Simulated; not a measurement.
# Cr2F8Sr2, a composed functional: a self-consistent calculation at fixed positions

Program: an electronic-structure code (development build), plane waves with its own PAW datasets. The cell is strained, with displaced atoms. It was generated, and needn't be a real material.

## Input

Lengths are in Å, energies in eV and positions fractional. Keys for the starting density, mixing and convergence are left out.

```yaml
crystal:
  lattice:
    - [0.006723, 5.806028, 0.001672]
    - [5.799026, 0.006723, -0.011996]
    - [2.91442, 2.904766, -5.576088]
  atoms:
    - { symbol: Cr, position: [0.002137, 0.98706, 0.999586] }
    - { symbol: Cr, position: [0.483634, 0.479416, 0.035781] }
    - { symbol: F, position: [0.429004, 0.429613, 0.760205] }
    - { symbol: F, position: [0.556836, 0.195555, 0.238796] }
    - { symbol: F, position: [0.795783, 0.782431, 0.781003] }
    - { symbol: F, position: [0.18269, 0.559104, 0.2647] }
    - { symbol: F, position: [0.953729, 0.321652, 0.736836] }
    - { symbol: F, position: [0.06702, 0.072912, 0.239548] }
    - { symbol: F, position: [0.312596, 0.953721, 0.760431] }
    - { symbol: F, position: [0.684339, 0.71857, 0.220765] }
    - { symbol: Sr, position: [0.7347, 0.283482, 0.48306] }
    - { symbol: Sr, position: [0.252684, 0.765254, 0.482545] }
kpoints:
  mp_grid: { grid: [4, 4, 3], shift: [0.5, 0.5, 0.0] }
magnetization:
  spin_polarized: false
scf:
  occupations: { method: cold, width: 0.0108 }
  lower_state_search: "off"
hamiltonian:
  pseudopotentials: { kind: paw }
  xc: { exchange: r2scan, correlation: pbe }
basis:
  ecutwfc: 500
```

## Result

- Free energy: -20362.8979 eV per cell, -1696.9082 eV per atom (its zero depends on the PAW datasets)
- Energy extrapolated to zero smearing: -20362.8979 eV per cell
- Valence electrons: 104
- k-points at the start of the run: 24
- Spin: not polarised

Electrons near each atom are the smooth valence density's integral over a sphere (radii in Å: Cr 1.40, F 0.96, Sr 1.40). The spheres may overlap, only waves up to 11 Å⁻¹ are summed, and the values aren't ionic charges.

| Atom | Electrons |
|---|---|
| Cr 1 | 13.20 |
| Cr 2 | 13.33 |
| F 3 | 6.74 |
| F 4 | 6.81 |
| F 5 | 6.74 |
| F 6 | 6.77 |
| F 7 | 6.74 |
| F 8 | 6.75 |
| F 9 | 6.77 |
| F 10 | 6.78 |
| Sr 11 | 7.98 |
| Sr 12 | 8.00 |

Long-wave Fourier components of the smooth valence density, as its integral over the cell times exp(-iG·r), in electrons:

| h k l | d, Å | Re | Im |
|---|---|---|---|
| 0 0 1 | 5.571 | 12.0 | -4.10 |
| 0 1 1 | 5.153 | 2.42 | 2.12 |
| 1 0 0 | 5.150 | -1.09 | -2.51 |
| 1 0 1 | 5.148 | -0.28 | 3.27 |
| 0 1 0 | 5.135 | -1.28 | -1.12 |
| 1 1 1 | 4.108 | 16.6 | -1.06 |
| 1 -1 0 | 4.098 | 17.8 | -3.22 |
| 1 1 2 | 3.310 | 29.5 | -0.12 |
| 1 -1 -1 | 3.307 | 31.1 | 0.27 |
| 1 1 0 | 3.302 | 25.4 | 1.28 |
| 1 -1 1 | 3.296 | 34.0 | -1.10 |
| 0 1 2 | 3.133 | -2.07 | 4.52 |
| 1 0 -1 | 3.129 | -0.50 | -1.21 |
| 1 0 2 | 3.128 | 2.36 | 4.70 |

This state isn't known to be the ground state.
